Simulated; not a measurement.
# Pt6Pr2As2, r2SCAN +U: a self-consistent calculation at fixed positions

Program: an electronic-structure code (development build), plane waves with its own PAW datasets. The cell is a known structure type with other elements put in, at an estimated volume. It was generated, and needn't be a real material.

## Input

Lengths are in Å, energies in eV and positions fractional. Keys for the starting density, mixing and convergence are left out.

```yaml
crystal:
  lattice:
    - [5.83942518, 0.0, 0.0]
    - [0.0, 5.83942518, 0.0]
    - [0.0, 0.0, 5.51041943]
  atoms:
    - { symbol: Pt, position: [0.0, 0.5, 0.1451] }
    - { symbol: Pt, position: [0.5, 0.0, 0.8549] }
    - { symbol: Pt, position: [0.25, 0.25, 0.5] }
    - { symbol: Pt, position: [0.25, 0.75, 0.5] }
    - { symbol: Pt, position: [0.75, 0.75, 0.5] }
    - { symbol: Pt, position: [0.75, 0.25, 0.5] }
    - { symbol: Pr, position: [0.0, 0.0, 0.0], spin: 2.0 }
    - { symbol: Pr, position: [0.5, 0.5, 0.0], spin: 2.0 }
    - { symbol: As, position: [0.0, 0.5, 0.7211] }
    - { symbol: As, position: [0.5, 0.0, 0.2789] }
kpoints:
  mp_grid: { grid: [3, 3, 3], shift: [0.0, 0.0, 0.0] }
magnetization:
  spin_polarized: true
scf:
  occupations: { method: gaussian, width: 0.0926 }
hamiltonian:
  pseudopotentials: { kind: paw }
  xc: r2scan
  hubbard:
    projectors: all-electron-ortho-atomic
    sites: [{ species: Pr, l: f, u_eff: 2.88 }]
basis:
  ecutwfc: 500
```

## Result

- Free energy: -98855.8275 eV per cell, -9885.5828 eV per atom (its zero depends on the PAW datasets)
- Energy extrapolated to zero smearing: -98855.8223 eV per cell
- Valence electrons: 164
- k-points at the start of the run: 14 (the crystal's symmetry wasn't imposed)
- Spin: collinear
- Total spin moment of the cell: about 4.3 μB

Electrons near each atom are the smooth valence density's integral over a sphere (radii in Å: Pt 1.40, Pr 1.40, As 1.40). The spheres may overlap, only waves up to 11 Å⁻¹ are summed, and the values aren't ionic charges. The spin moments are the program's own, from other spheres that don't overlap.

| Atom | Electrons | Spin moment, μB |
|---|---|---|
| Pt 1 | 17.24 | -0.03 |
| Pt 2 | 17.24 | -0.03 |
| Pt 3 | 17.15 | -0.02 |
| Pt 4 | 17.15 | -0.02 |
| Pt 5 | 17.15 | -0.02 |
| Pt 6 | 17.15 | -0.02 |
| Pr 7 | 10.35 | 2.06 |
| Pr 8 | 10.35 | 2.06 |
| As 9 | 14.93 | -0.01 |
| As 10 | 14.93 | -0.01 |

Long-wave Fourier components of the smooth valence density, as its integral over the cell times exp(-iG·r), in electrons:

| h k l | d, Å | Re | Im |
|---|---|---|---|
| 0 0 1 | 5.510 | -27.8 | 0.00 |
| 1 1 0 | 4.129 | -35.1 | 0.00 |
| 1 -1 0 | 4.129 | -35.1 | 0.00 |
| 0 1 1 | 4.008 | 0.00 | -1.80 |
| 0 1 -1 | 4.008 | 0.00 | 1.80 |
| 1 0 1 | 4.008 | 0.00 | 1.80 |
| 1 0 -1 | 4.008 | 0.00 | -1.80 |
| 1 1 1 | 3.304 | 1.67 | 0.00 |
| 1 1 -1 | 3.304 | 1.67 | 0.00 |
| 1 -1 1 | 3.304 | 1.67 | 0.00 |
| 1 -1 -1 | 3.304 | 1.67 | 0.00 |
| 0 2 0 | 2.920 | 9.15 | 0.00 |
| 2 0 0 | 2.920 | 9.15 | 0.00 |
| 0 0 2 | 2.755 | 27.1 | 0.00 |

This state isn't known to be the ground state. An open f shell has many self-consistent states, and a run often ends in a higher one.
